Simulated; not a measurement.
# Ag16Cl16Br, a composed functional: a self-consistent calculation at fixed positions

Program: an electronic-structure code (development build), plane waves with its own PAW datasets. The cell is a crystal's, with a point defect. It was generated, and needn't be a real material.

## Input

Lengths are in Å, energies in eV and positions fractional. Keys for the starting density, mixing and convergence are left out.

```yaml
crystal:
  lattice:
    - [0.070355, 8.879469, -0.069908]
    - [4.468151, -4.319401, -10.708671]
    - [-6.569808, -2.230055, -5.271104]
  atoms:
    - { symbol: Ag, position: [0.945982, 0.408233, 0.939707] }
    - { symbol: Ag, position: [0.936016, 0.66816, 0.434361] }
    - { symbol: Ag, position: [0.444212, 0.409334, 0.941262] }
    - { symbol: Ag, position: [0.94326, 0.909672, 0.934262] }
    - { symbol: Ag, position: [0.445643, 0.662929, 0.439572] }
    - { symbol: Ag, position: [0.935721, 0.154078, 0.440546] }
    - { symbol: Ag, position: [0.450563, 0.909309, 0.933634] }
    - { symbol: Ag, position: [0.420675, 0.168012, 0.428904] }
    - { symbol: Ag, position: [0.566242, 0.825589, 0.554172] }
    - { symbol: Ag, position: [0.557176, 0.089204, 0.06957] }
    - { symbol: Ag, position: [0.04625, 0.827714, 0.552251] }
    - { symbol: Ag, position: [0.580235, 0.34479, 0.543346] }
    - { symbol: Ag, position: [0.051642, 0.083319, 0.058602] }
    - { symbol: Ag, position: [0.562289, 0.592159, 0.066504] }
    - { symbol: Ag, position: [0.062047, 0.339195, 0.546507] }
    - { symbol: Ag, position: [0.060773, 0.587818, 0.058394] }
    - { symbol: Cl, position: [0.32346, 0.23826, 0.838595] }
    - { symbol: Cl, position: [0.835362, 0.235403, 0.820555] }
    - { symbol: Cl, position: [0.335242, 0.73224, 0.813497] }
    - { symbol: Cl, position: [0.326572, 0.999386, 0.319412] }
    - { symbol: Cl, position: [0.829306, 0.731031, 0.8357] }
    - { symbol: Cl, position: [0.837723, 0.98844, 0.316443] }
    - { symbol: Cl, position: [0.332956, 0.490695, 0.337029] }
    - { symbol: Cl, position: [0.827303, 0.480331, 0.32404] }
    - { symbol: Cl, position: [0.19219, 0.50593, 0.670876] }
    - { symbol: Cl, position: [0.659998, 0.497801, 0.689606] }
    - { symbol: Cl, position: [0.177348, 0.000357, 0.669345] }
    - { symbol: Cl, position: [0.160556, 0.246799, 0.181717] }
    - { symbol: Cl, position: [0.671966, 0.003114, 0.686454] }
    - { symbol: Cl, position: [0.679998, 0.255506, 0.190889] }
    - { symbol: Cl, position: [0.162339, 0.7456, 0.199389] }
    - { symbol: Cl, position: [0.68689, 0.784532, 0.155471] }
    - { symbol: Br, position: [0.624935, 0.569371, 0.378069] }
kpoints:
  mp_grid: { grid: [3, 2, 3], shift: [0.5, 0.5, 0.5] }
magnetization:
  spin_polarized: false
scf:
  occupations: { method: fermi_dirac }
  lower_state_search: "off"
hamiltonian:
  pseudopotentials: { kind: paw }
  xc: { exchange: { rpw86: 0.87, rpbe: 0.13 }, correlation: pbe }
total_charge: -2
basis:
  ecutwfc: 420
```

## Result

- Free energy: -142404.3833 eV per cell, -4315.2843 eV per atom (its zero depends on the PAW datasets)
- Energy extrapolated to zero smearing: -142404.2783 eV per cell
- Valence electrons: 425
- k-points at the start of the run: 9
- Spin: not polarised

Electrons near each atom are the smooth valence density's integral over a sphere (radii in Å: Ag 1.40, Cl 1.28, Br 1.40). The spheres may overlap, only waves up to 11 Å⁻¹ are summed, and the values aren't ionic charges.

| Atom | Electrons |
|---|---|
| Ag 1 | 17.90 |
| Ag 2 | 18.08 |
| Ag 3 | 17.94 |
| Ag 4 | 17.93 |
| Ag 5 | 18.16 |
| Ag 6 | 17.92 |
| Ag 7 | 17.86 |
| Ag 8 | 17.95 |
| Ag 9 | 17.98 |
| Ag 10 | 17.89 |
| Ag 11 | 18.03 |
| Ag 12 | 18.01 |
| Ag 13 | 17.95 |
| Ag 14 | 17.97 |
| Ag 15 | 17.92 |
| Ag 16 | 17.92 |
| Cl 17 | 6.20 |
| Cl 18 | 6.17 |
| Cl 19 | 6.15 |
| Cl 20 | 6.20 |
| Cl 21 | 6.18 |
| Cl 22 | 6.19 |
| Cl 23 | 6.29 |
| Cl 24 | 6.21 |
| Cl 25 | 6.18 |
| Cl 26 | 6.25 |
| Cl 27 | 6.16 |
| Cl 28 | 6.20 |
| Cl 29 | 6.15 |
| Cl 30 | 6.18 |
| Cl 31 | 6.18 |
| Cl 32 | 6.21 |
| Br 33 | 6.40 |

Long-wave Fourier components of the smooth valence density, as its integral over the cell times exp(-iG·r), in electrons:

| h k l | d, Å | Re | Im |
|---|---|---|---|
| 0 1 0 | 11.187 | -6.73 | 4.80 |
| 1 0 0 | 8.246 | -1.63 | 9.03 |
| 0 0 1 | 8.087 | -6.38 | -11.0 |
| 1 -1 0 | 7.740 | 12.8 | 0.31 |
| 0 1 1 | 7.642 | 5.08 | -0.86 |
| 1 -1 -1 | 6.897 | -1.08 | 6.95 |
| 1 0 -1 | 6.300 | -0.35 | -4.21 |
| 1 1 0 | 5.902 | 2.44 | -4.33 |
| 0 1 -1 | 5.828 | 9.01 | -4.60 |
| 0 2 0 | 5.593 | -1.61 | -3.88 |
| 1 -2 -1 | 5.519 | 3.44 | 2.06 |
| 1 -2 0 | 5.371 | 0.99 | -1.94 |
| 1 0 1 | 5.360 | 4.01 | 0.24 |
| 0 2 1 | 5.350 | -10.6 | 1.01 |

This state isn't known to be the ground state.
